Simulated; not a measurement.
# Mn2K2Li4O4, r2SCAN: a self-consistent calculation at fixed positions

Program: an electronic-structure code (development build), plane waves with its own PAW datasets. The cell is a known structure type with other elements put in, at an estimated volume. It was generated, and needn't be a real material.

## Input

Lengths are in Å, energies in eV and positions fractional. Keys for the starting density, mixing and convergence are left out.

```yaml
crystal:
  lattice:
    - [2.01755891, 6.05267573, -5.07816734]
    - [4.03511682, 0.0, 0.0]
    - [-2.01755891, 2.01755791, 5.07816734]
  atoms:
    - { symbol: Mn, position: [0.0, 0.0, 0.0] }
    - { symbol: Mn, position: [0.5, 0.0, 0.5] }
    - { symbol: K, position: [0.2095, 0.581, 0.3715] }
    - { symbol: K, position: [0.7095, 0.581, 0.8715] }
    - { symbol: Li, position: [0.367, 0.766, 0.899] }
    - { symbol: Li, position: [0.867, 0.766, 0.399] }
    - { symbol: Li, position: [0.117, 0.266, 0.649] }
    - { symbol: Li, position: [0.617, 0.266, 0.149] }
    - { symbol: O, position: [0.0835, 0.833, 0.7495] }
    - { symbol: O, position: [0.5835, 0.833, 0.2495] }
    - { symbol: O, position: [0.4205, 0.159, 0.7385] }
    - { symbol: O, position: [0.9205, 0.159, 0.2385] }
kpoints:
  mp_grid: { grid: [3, 5, 4], shift: [0.5, 0.0, 0.0] }
magnetization:
  spin_polarized: true
scf:
  occupations: { method: fermi_dirac }
hamiltonian:
  pseudopotentials: { kind: paw }
  xc: r2scan
basis:
  ecutwfc: 500
```

## Result

- Free energy: -13991.7040 eV per cell, -1165.9753 eV per atom (its zero depends on the PAW datasets)
- Energy extrapolated to zero smearing: -13991.6815 eV per cell
- Valence electrons: 84
- k-points at the start of the run: 31
- Spin: collinear
- Total spin moment of the cell: about 8.0 μB

Electrons near each atom are the smooth valence density's integral over a sphere (radii in Å: Mn 1.40, K 1.40, Li 1.40, O 0.95). The spheres may overlap, only waves up to 11 Å⁻¹ are summed, and the values aren't ionic charges. The spin moments are the program's own, from other spheres that don't overlap.

| Atom | Electrons | Spin moment, μB |
|---|---|---|
| Mn 1 | 16.10 | 2.76 |
| Mn 2 | 16.10 | 2.76 |
| K 3 | 8.01 | 0.00 |
| K 4 | 8.01 | 0.00 |
| Li 5 | 2.85 | 0.00 |
| Li 6 | 2.85 | 0.00 |
| Li 7 | 2.85 | 0.00 |
| Li 8 | 2.85 | 0.00 |
| O 9 | 5.81 | 0.07 |
| O 10 | 5.81 | 0.07 |
| O 11 | 5.85 | 0.08 |
| O 12 | 5.85 | 0.08 |

Long-wave Fourier components of the smooth valence density, as its integral over the cell times exp(-iG·r), in electrons:

| h k l | d, Å | Re | Im |
|---|---|---|---|
| 1 0 -1 | 5.078 | 13.8 | 10.5 |
| 2 0 0 | 3.750 | 23.5 | -6.16 |
| 0 1 0 | 3.750 | 23.5 | 6.16 |
| 1 1 -1 | 3.750 | 23.5 | -6.16 |
| 1 0 1 | 3.750 | 23.5 | 6.16 |
| 1 -1 1 | 2.853 | 40.0 | 0.00 |
| 2 1 0 | 2.853 | 40.0 | 0.00 |
| 3 0 -1 | 2.594 | 2.15 | -7.44 |
| 1 -1 -1 | 2.594 | 2.14 | -7.44 |
| 2 1 -2 | 2.594 | 2.14 | -7.44 |
| 0 0 2 | 2.594 | 2.15 | 7.44 |
| 2 0 -2 | 2.539 | 12.1 | 11.2 |
| 2 -1 0 | 2.487 | 21.8 | 8.83 |
| 3 1 -1 | 2.487 | 21.8 | 8.83 |

This state isn't known to be the ground state.
